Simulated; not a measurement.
# Hg3Lu3Si4Sr2Cu4, PBE: a self-consistent calculation at fixed positions

Program: an electronic-structure code (development build), plane waves with its own PAW datasets. The cell is a stack of two films. It was generated, and needn't be a real material.

## Input

Lengths are in Å, energies in eV and positions fractional. Keys for the starting density, mixing and convergence are left out.

```yaml
crystal:
  lattice:
    - [3.793482, 0.016202, -0.008804]
    - [0.016202, 3.8215, -0.010903]
    - [-0.048884, -0.06054, 21.142552]
  atoms:
    - { symbol: Hg, position: [0.332187, 0.573773, 0.039692] }
    - { symbol: Hg, position: [0.313103, 0.560731, 0.179807] }
    - { symbol: Hg, position: [0.306875, 0.589271, 0.329158] }
    - { symbol: Lu, position: [0.79417, 0.039946, 0.11001] }
    - { symbol: Lu, position: [0.805956, 0.072169, 0.258514] }
    - { symbol: Lu, position: [0.783925, 0.052289, 0.398672] }
    - { symbol: Si, position: [0.528907, 0.491434, 0.609142] }
    - { symbol: Si, position: [0.035136, 0.015689, 0.877892] }
    - { symbol: Si, position: [0.539932, 0.502122, 0.477796] }
    - { symbol: Si, position: [0.051686, 0.029563, 0.749565] }
    - { symbol: Sr, position: [0.025952, 0.01832, 0.53869] }
    - { symbol: Sr, position: [0.523794, 0.515751, 0.809721] }
    - { symbol: Cu, position: [0.024851, 0.509889, 0.678926] }
    - { symbol: Cu, position: [0.524693, 0.028448, 0.95584] }
    - { symbol: Cu, position: [0.55754, 0.990711, 0.679151] }
    - { symbol: Cu, position: [0.017485, 0.486117, 0.951573] }
kpoints:
  mp_grid: { grid: [5, 5, 1], shift: [0.5, 0.5, 0.5] }
magnetization:
  spin_polarized: false
scf:
  occupations: { method: fermi_dirac }
  lower_state_search: "off"
hamiltonian:
  pseudopotentials: { kind: paw }
  xc: pbe
basis:
  ecutwfc: 420
```

## Result

- Free energy: -121771.0280 eV per cell, -7610.6892 eV per atom (its zero depends on the PAW datasets)
- Energy extrapolated to zero smearing: -121770.8788 eV per cell
- Valence electrons: 247
- k-points at the start of the run: 13
- Spin: not polarised

Electrons near each atom are the smooth valence density's integral over a sphere (radii in Å: Hg 1.40, Lu 1.40, Si 1.40, Sr 1.40, Cu 1.40). The spheres may overlap, only waves up to 11 Å⁻¹ are summed, and the values aren't ionic charges.

| Atom | Electrons |
|---|---|
| Hg 1 | 18.87 |
| Hg 2 | 18.77 |
| Hg 3 | 18.78 |
| Lu 4 | 22.87 |
| Lu 5 | 22.91 |
| Lu 6 | 23.05 |
| Si 7 | 3.40 |
| Si 8 | 3.35 |
| Si 9 | 3.38 |
| Si 10 | 3.49 |
| Sr 11 | 8.25 |
| Sr 12 | 8.22 |
| Cu 13 | 18.83 |
| Cu 14 | 18.55 |
| Cu 15 | 18.82 |
| Cu 16 | 18.85 |

Long-wave Fourier components of the smooth valence density, as its integral over the cell times exp(-iG·r), in electrons:

| h k l | d, Å | Re | Im |
|---|---|---|---|
| 0 0 1 | 21.142 | 25.9 | -30.4 |
| 0 0 2 | 10.571 | -8.33 | -11.4 |
| 0 0 3 | 7.047 | 54.7 | -3.69 |
| 0 0 4 | 5.285 | -6.88 | 39.0 |
| 0 0 5 | 4.228 | -15.8 | 9.87 |
| 0 1 0 | 3.821 | 14.8 | -2.61 |
| 1 0 0 | 3.793 | -1.31 | 19.1 |
| 0 1 -1 | 3.764 | -15.1 | 18.6 |
| 0 1 1 | 3.757 | -19.3 | -13.2 |
| 1 0 -1 | 3.737 | -21.0 | -12.0 |
| 1 0 1 | 3.731 | 0.49 | -15.6 |
| 0 1 -2 | 3.600 | -4.61 | -4.41 |
| 0 1 2 | 3.587 | 7.42 | 0.90 |
| 1 0 -2 | 3.576 | 5.41 | -4.97 |

This state isn't known to be the ground state.
